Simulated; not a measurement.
# Zn4O6C2, PBE: a self-consistent calculation at fixed positions

Program: an electronic-structure code (development build), plane waves with its own PAW datasets. The cell is disordered. It was generated, and needn't be a real material.

## Input

Lengths are in Å, energies in eV and positions fractional. Keys for the starting density, mixing and convergence are left out.

```yaml
crystal:
  lattice:
    - [5.609611, -0.074966, -1.465051]
    - [-0.375156, 5.899777, 0.018119]
    - [-0.133022, -0.341054, 4.395598]
  atoms:
    - { symbol: Zn, position: [0.863359, 0.83225, 0.518409] }
    - { symbol: Zn, position: [0.699951, 0.417279, 0.811296] }
    - { symbol: Zn, position: [0.998004, 0.101131, 0.091294] }
    - { symbol: Zn, position: [0.433815, 0.017908, 0.483624] }
    - { symbol: O, position: [0.527357, 0.753133, 0.856895] }
    - { symbol: O, position: [0.304956, 0.654549, 0.090335] }
    - { symbol: O, position: [0.238044, 0.278336, 0.735656] }
    - { symbol: O, position: [0.25844, 0.924341, 0.870028] }
    - { symbol: O, position: [0.648337, 0.193745, 0.198984] }
    - { symbol: O, position: [0.591903, 0.508418, 0.282282] }
    - { symbol: C, position: [0.942623, 0.402026, 0.45399] }
    - { symbol: C, position: [0.222367, 0.651533, 0.501791] }
kpoints:
  mp_grid: { grid: [3, 3, 4], shift: [0.0, 0.0, 0.0] }
magnetization:
  spin_polarized: false
scf:
  occupations: { method: fermi_dirac }
  lower_state_search: "off"
hamiltonian:
  pseudopotentials: { kind: paw }
  xc: pbe
basis:
  ecutwfc: 420
```

## Result

- Free energy: -17154.0229 eV per cell, -1429.5019 eV per atom (its zero depends on the PAW datasets)
- Energy extrapolated to zero smearing: -17153.9234 eV per cell
- Valence electrons: 92
- k-points at the start of the run: 19
- Spin: not polarised

Electrons near each atom are the smooth valence density's integral over a sphere (radii in Å: Zn 1.40, O 0.95, C 1.06). The spheres may overlap, only waves up to 11 Å⁻¹ are summed, and the values aren't ionic charges.

| Atom | Electrons |
|---|---|
| Zn 1 | 10.92 |
| Zn 2 | 10.96 |
| Zn 3 | 10.97 |
| Zn 4 | 10.98 |
| O 5 | 5.36 |
| O 6 | 5.27 |
| O 7 | 5.32 |
| O 8 | 5.36 |
| O 9 | 5.38 |
| O 10 | 5.35 |
| C 11 | 3.17 |
| C 12 | 3.09 |

Long-wave Fourier components of the smooth valence density, as its integral over the cell times exp(-iG·r), in electrons:

| h k l | d, Å | Re | Im |
|---|---|---|---|
| 0 1 0 | 5.867 | 7.73 | -0.57 |
| 1 0 0 | 5.539 | -6.77 | 3.99 |
| 1 -1 0 | 4.244 | 1.25 | -6.38 |
| 0 0 1 | 4.214 | -2.05 | 3.35 |
| 1 0 -1 | 3.943 | -1.17 | -0.91 |
| 1 1 0 | 3.841 | 10.3 | -12.4 |
| 0 1 -1 | 3.593 | -1.77 | -2.76 |
| 1 1 -1 | 3.304 | 15.5 | -5.60 |
| 0 1 1 | 3.275 | -7.02 | -10.9 |
| 1 -1 -1 | 3.242 | -4.90 | 6.84 |
| 1 0 1 | 2.968 | 3.89 | -5.85 |
| 0 2 0 | 2.933 | 4.29 | 2.56 |
| 1 -1 1 | 2.789 | 8.90 | 10.0 |
| 2 0 0 | 2.769 | -1.47 | 3.14 |

This state isn't known to be the ground state.
